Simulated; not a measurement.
# Lu2Se2Te4, r2SCAN: a self-consistent calculation at fixed positions

Program: an electronic-structure code (development build), plane waves with its own PAW datasets. The cell is a known structure type with other elements put in, then strained and with its atoms displaced. It was generated, and needn't be a real material.

## Input

Lengths are in Å, energies in eV and positions fractional. Keys for the starting density, mixing and convergence are left out.

```yaml
crystal:
  lattice:
    - [4.343422, 0.102962, -0.070411]
    - [1.869323, -12.029007, 0.221553]
    - [0.070576, 0.087631, -4.195903]
  atoms:
    - { symbol: Lu, position: [0.24259, 0.641564, 0.730648] }
    - { symbol: Lu, position: [0.808237, 0.346642, 0.276224] }
    - { symbol: Se, position: [0.298492, 0.399533, 0.702608] }
    - { symbol: Se, position: [0.602042, 0.620789, 0.239504] }
    - { symbol: Te, position: [0.97001, 0.121275, 0.772203] }
    - { symbol: Te, position: [0.002851, 0.868399, 0.206727] }
    - { symbol: Te, position: [0.513851, 0.868337, 0.819185] }
    - { symbol: Te, position: [0.435614, 0.137814, 0.226453] }
kpoints:
  mp_grid: { grid: [4, 2, 4], shift: [0.0, 0.0, 0.0] }
magnetization:
  spin_polarized: false
scf:
  occupations: { method: gaussian, width: 0.1368 }
  lower_state_search: "off"
hamiltonian:
  pseudopotentials: { kind: paw }
  xc: r2scan
basis:
  ecutwfc: 500
```

## Result

- Free energy: -68429.1823 eV per cell, -8553.6478 eV per atom (its zero depends on the PAW datasets)
- Energy extrapolated to zero smearing: -68429.1704 eV per cell
- Valence electrons: 146
- k-points at the start of the run: 20
- Spin: not polarised

Electrons near each atom are the smooth valence density's integral over a sphere (radii in Å: Lu 1.40, Se 1.40, Te 1.40). The spheres may overlap, only waves up to 11 Å⁻¹ are summed, and the values aren't ionic charges.

| Atom | Electrons |
|---|---|
| Lu 1 | 22.81 |
| Lu 2 | 22.60 |
| Se 3 | 15.12 |
| Se 4 | 15.22 |
| Te 5 | 14.09 |
| Te 6 | 14.18 |
| Te 7 | 14.19 |
| Te 8 | 14.13 |

Long-wave Fourier components of the smooth valence density, as its integral over the cell times exp(-iG·r), in electrons:

| h k l | d, Å | Re | Im |
|---|---|---|---|
| 0 1 0 | 12.062 | -11.0 | 0.77 |
| 0 2 0 | 6.031 | -11.0 | -1.52 |
| 1 0 0 | 4.305 | -5.73 | -7.77 |
| 1 1 0 | 4.234 | 23.2 | -4.26 |
| 0 0 1 | 4.191 | 2.80 | -1.07 |
| 0 3 0 | 4.021 | 13.2 | 1.23 |
| 0 1 -1 | 4.011 | 28.8 | 8.46 |
| 0 1 1 | 3.910 | -1.98 | 5.60 |
| 1 -1 0 | 3.896 | -7.87 | 14.9 |
| 1 2 0 | 3.744 | -21.7 | 6.48 |
| 0 2 -1 | 3.510 | -13.3 | -8.21 |
| 0 2 1 | 3.378 | 12.4 | 6.85 |
| 1 -2 0 | 3.305 | 16.6 | -15.1 |
| 1 3 0 | 3.152 | -3.15 | -4.73 |

This state isn't known to be the ground state.
